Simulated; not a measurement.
# Cs2Se6Tb2Zn2, PBE: a self-consistent calculation at fixed positions

Program: an electronic-structure code (development build), plane waves with its own PAW datasets. The cell is disordered. It was generated, and needn't be a real material.

## Input

Lengths are in Å, energies in eV and positions fractional. Keys for the starting density, mixing and convergence are left out.

```yaml
crystal:
  lattice:
    - [6.895713, -1.038238, 0.3378]
    - [0.227418, 8.109689, -0.160345]
    - [-0.449054, -0.214866, 6.51147]
  atoms:
    - { symbol: Cs, position: [0.028718, 0.23824, 0.417904] }
    - { symbol: Cs, position: [0.496562, 0.535502, 0.18879] }
    - { symbol: Se, position: [0.351338, 0.513449, 0.688479] }
    - { symbol: Se, position: [0.036945, 0.456877, 0.90659] }
    - { symbol: Tb, position: [0.575701, 0.151139, 0.843981] }
    - { symbol: Tb, position: [0.886854, 0.845811, 0.727108] }
    - { symbol: Se, position: [0.35756, 0.831662, 0.634254] }
    - { symbol: Se, position: [0.829383, 0.873741, 0.195315] }
    - { symbol: Se, position: [0.717515, 0.478658, 0.642332] }
    - { symbol: Se, position: [0.21633, 0.905119, 0.056078] }
    - { symbol: Zn, position: [0.451439, 0.066974, 0.375191] }
    - { symbol: Zn, position: [0.041867, 0.634654, 0.263824] }
kpoints:
  mp_grid: { grid: [3, 3, 3], shift: [0.0, 0.5, 0.0] }
magnetization:
  spin_polarized: false
scf:
  occupations: { method: fermi_dirac }
  lower_state_search: "off"
hamiltonian:
  pseudopotentials: { kind: paw }
  xc: pbe
basis:
  ecutwfc: 420
```

## Result

- Free energy: -70676.8572 eV per cell, -5889.7381 eV per atom (its zero depends on the PAW datasets)
- Energy extrapolated to zero smearing: -70675.9129 eV per cell
- Valence electrons: 176
- k-points at the start of the run: 14
- Spin: not polarised

Electrons near each atom are the smooth valence density's integral over a sphere (radii in Å: Cs 1.40, Se 1.40, Tb 1.40, Zn 1.40). The spheres may overlap, only waves up to 11 Å⁻¹ are summed, and the values aren't ionic charges.

| Atom | Electrons |
|---|---|
| Cs 1 | 6.70 |
| Cs 2 | 6.70 |
| Se 3 | 14.95 |
| Se 4 | 14.89 |
| Tb 5 | 16.79 |
| Tb 6 | 16.77 |
| Se 7 | 14.90 |
| Se 8 | 14.91 |
| Se 9 | 14.94 |
| Se 10 | 14.86 |
| Zn 11 | 10.99 |
| Zn 12 | 11.01 |

Long-wave Fourier components of the smooth valence density, as its integral over the cell times exp(-iG·r), in electrons:

| h k l | d, Å | Re | Im |
|---|---|---|---|
| 0 1 0 | 8.041 | 1.90 | 25.8 |
| 1 0 0 | 6.928 | 1.30 | -2.72 |
| 0 0 1 | 6.519 | 1.19 | 26.8 |
| 1 -1 0 | 5.600 | -17.6 | -18.8 |
| 0 1 -1 | 5.211 | 1.04 | 17.1 |
| 1 1 0 | 4.956 | -2.87 | 21.5 |
| 0 1 1 | 4.929 | 13.6 | -18.0 |
| 1 0 -1 | 4.800 | 21.3 | 13.5 |
| 1 0 1 | 4.697 | 11.6 | -18.6 |
| 1 -1 1 | 4.295 | -10.0 | -11.8 |
| 1 -1 -1 | 4.202 | -3.44 | 3.72 |
| 1 1 -1 | 4.045 | -2.79 | 3.36 |
| 0 2 0 | 4.021 | 29.1 | 23.6 |
| 1 1 1 | 3.853 | -4.35 | 26.1 |

This state isn't known to be the ground state.
